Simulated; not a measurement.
# Ta2O7K2Sr, PBE: a self-consistent calculation at fixed positions

Program: an electronic-structure code (development build), plane waves with its own PAW datasets. The cell is a slab in vacuum. It was generated, and needn't be a real material.

## Input

Lengths are in Å, energies in eV and positions fractional. Keys for the starting density, mixing and convergence are left out.

```yaml
crystal:
  lattice:
    - [4.023086, 0.0, 0.0]
    - [-0.008738, 4.160144, 0.0]
    - [0.0, 0.0, 23.703771]
  atoms:
    - { symbol: Ta, position: [0.815157, 0.852107, 0.429351] }
    - { symbol: Ta, position: [0.835514, 0.866424, 0.247711] }
    - { symbol: O, position: [0.856389, 0.84353, 0.163899] }
    - { symbol: O, position: [0.364005, 0.384852, 0.038966] }
    - { symbol: O, position: [0.859356, 0.841283, 0.341763] }
    - { symbol: O, position: [0.315478, 0.852831, 0.256618] }
    - { symbol: O, position: [0.822251, 0.343669, 0.254986] }
    - { symbol: O, position: [0.325841, 0.861949, 0.421248] }
    - { symbol: O, position: [0.814492, 0.340487, 0.423597] }
    - { symbol: K, position: [0.359582, 0.360553, 0.156394] }
    - { symbol: K, position: [0.846017, 0.858676, 0.05206] }
    - { symbol: Sr, position: [0.325892, 0.361583, 0.341567] }
kpoints:
  mp_grid: { grid: [5, 4, 1], shift: [0.5, 0.5, 0.0] }
magnetization:
  spin_polarized: false
scf:
  occupations: { method: fermi_dirac }
  lower_state_search: "off"
hamiltonian:
  pseudopotentials: { kind: paw }
  xc: pbe
basis:
  ecutwfc: 420
```

## Result

- Free energy: -30465.1409 eV per cell, -2538.7617 eV per atom (its zero depends on the PAW datasets)
- Energy extrapolated to zero smearing: -30464.9643 eV per cell
- Valence electrons: 96
- k-points at the start of the run: 10
- Spin: not polarised

Electrons near each atom are the smooth valence density's integral over a sphere (radii in Å: Ta 1.40, O 0.95, K 1.40, Sr 1.40). The spheres may overlap, only waves up to 11 Å⁻¹ are summed, and the values aren't ionic charges.

| Atom | Electrons |
|---|---|
| Ta 1 | 11.35 |
| Ta 2 | 11.49 |
| O 3 | 5.59 |
| O 4 | 5.34 |
| O 5 | 5.66 |
| O 6 | 5.75 |
| O 7 | 5.70 |
| O 8 | 5.73 |
| O 9 | 5.68 |
| K 10 | 7.85 |
| K 11 | 7.84 |
| Sr 12 | 7.99 |

Long-wave Fourier components of the smooth valence density, as the integral over the cell of the density times exp(-iG·r), in electrons:

| h k l | d, Å | Re | Im |
|---|---|---|---|
| 0 0 1 | 23.704 | -8.67 | -65.9 |
| 0 0 2 | 11.852 | -9.87 | 12.6 |
| 0 0 3 | 7.901 | 6.27 | -14.5 |
| 0 0 4 | 5.926 | 2.94 | 7.79 |
| 0 0 5 | 4.741 | 14.7 | -22.9 |
| 0 1 0 | 4.160 | 9.23 | 13.1 |
| 0 1 1 | 4.098 | 3.88 | -11.5 |
| 0 1 -1 | 4.098 | -14.2 | 2.23 |
| 1 0 0 | 4.023 | 7.31 | 13.8 |
| 1 0 1 | 3.966 | 5.88 | -11.5 |
| 1 0 -1 | 3.966 | -12.8 | 0.28 |
| 0 0 6 | 3.951 | -16.0 | -4.03 |
| 0 1 2 | 3.925 | -5.96 | 2.30 |
| 0 1 -2 | 3.925 | 1.51 | -5.34 |

This state isn't known to be the ground state.
